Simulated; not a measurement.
# Li3LaO2, PBE: a self-consistent calculation at fixed positions

Program: an electronic-structure code (development build), plane waves with its own PAW datasets. The cell is a known structure type with other elements put in, then strained and with its atoms displaced. It was generated, and needn't be a real material.

## Input

Lengths are in Å, energies in eV and positions fractional. Keys for the starting density, mixing and convergence are left out.

```yaml
crystal:
  lattice:
    - [2.02144, 3.496206, 0.002558]
    - [-2.019094, 3.494852, -0.010911]
    - [0.021456, -0.007683, 6.428978]
  atoms:
    - { symbol: Li, position: [0.304104, 0.385665, 0.679199] }
    - { symbol: Li, position: [0.670832, 0.600615, 0.353568] }
    - { symbol: Li, position: [0.991748, 0.932802, 0.537768] }
    - { symbol: La, position: [0.036806, 0.029195, 0.025999] }
    - { symbol: O, position: [0.344527, 0.314034, 0.244125] }
    - { symbol: O, position: [0.702283, 0.640997, 0.735042] }
kpoints:
  mp_grid: { grid: [5, 5, 3], shift: [0.0, 0.5, 0.5] }
magnetization:
  spin_polarized: false
scf:
  occupations: { method: fermi_dirac }
  lower_state_search: "off"
hamiltonian:
  pseudopotentials: { kind: paw }
  xc: pbe
basis:
  ecutwfc: 420
```

## Result

- Free energy: -8000.8803 eV per cell, -1333.4801 eV per atom (its zero depends on the PAW datasets)
- Energy extrapolated to zero smearing: -8000.8294 eV per cell
- Valence electrons: 32
- k-points at the start of the run: 38
- Spin: not polarised

Electrons near each atom are the smooth valence density's integral over a sphere (radii in Å: Li 1.40, La 1.40, O 0.95). The spheres may overlap, only waves up to 11 Å⁻¹ are summed, and the values aren't ionic charges.

| Atom | Electrons |
|---|---|
| Li 1 | 2.77 |
| Li 2 | 2.71 |
| Li 3 | 2.61 |
| La 4 | 8.22 |
| O 5 | 5.49 |
| O 6 | 5.47 |

Long-wave Fourier components of the smooth valence density, as its integral over the cell times exp(-iG·r), in electrons:

| h k l | d, Å | Re | Im |
|---|---|---|---|
| 0 0 1 | 6.429 | 2.95 | -0.54 |
| 1 0 0 | 3.499 | 1.09 | -0.55 |
| 0 1 0 | 3.497 | -1.38 | -0.96 |
| 1 1 0 | 3.495 | -0.02 | -1.27 |
| 0 0 2 | 3.214 | -5.16 | -3.16 |
| 0 1 -1 | 3.081 | 10.2 | -0.65 |
| 1 0 1 | 3.079 | -2.38 | -0.69 |
| 1 1 -1 | 3.074 | -1.34 | -0.88 |
| 1 1 1 | 3.068 | 6.92 | -2.28 |
| 1 0 -1 | 3.068 | 8.48 | -2.95 |
| 0 1 1 | 3.063 | -1.95 | -3.54 |
| 0 1 -2 | 2.375 | 9.72 | 2.37 |
| 1 0 2 | 2.373 | 5.10 | -1.74 |
| 1 1 -2 | 2.369 | 5.43 | -0.36 |

This state isn't known to be the ground state.
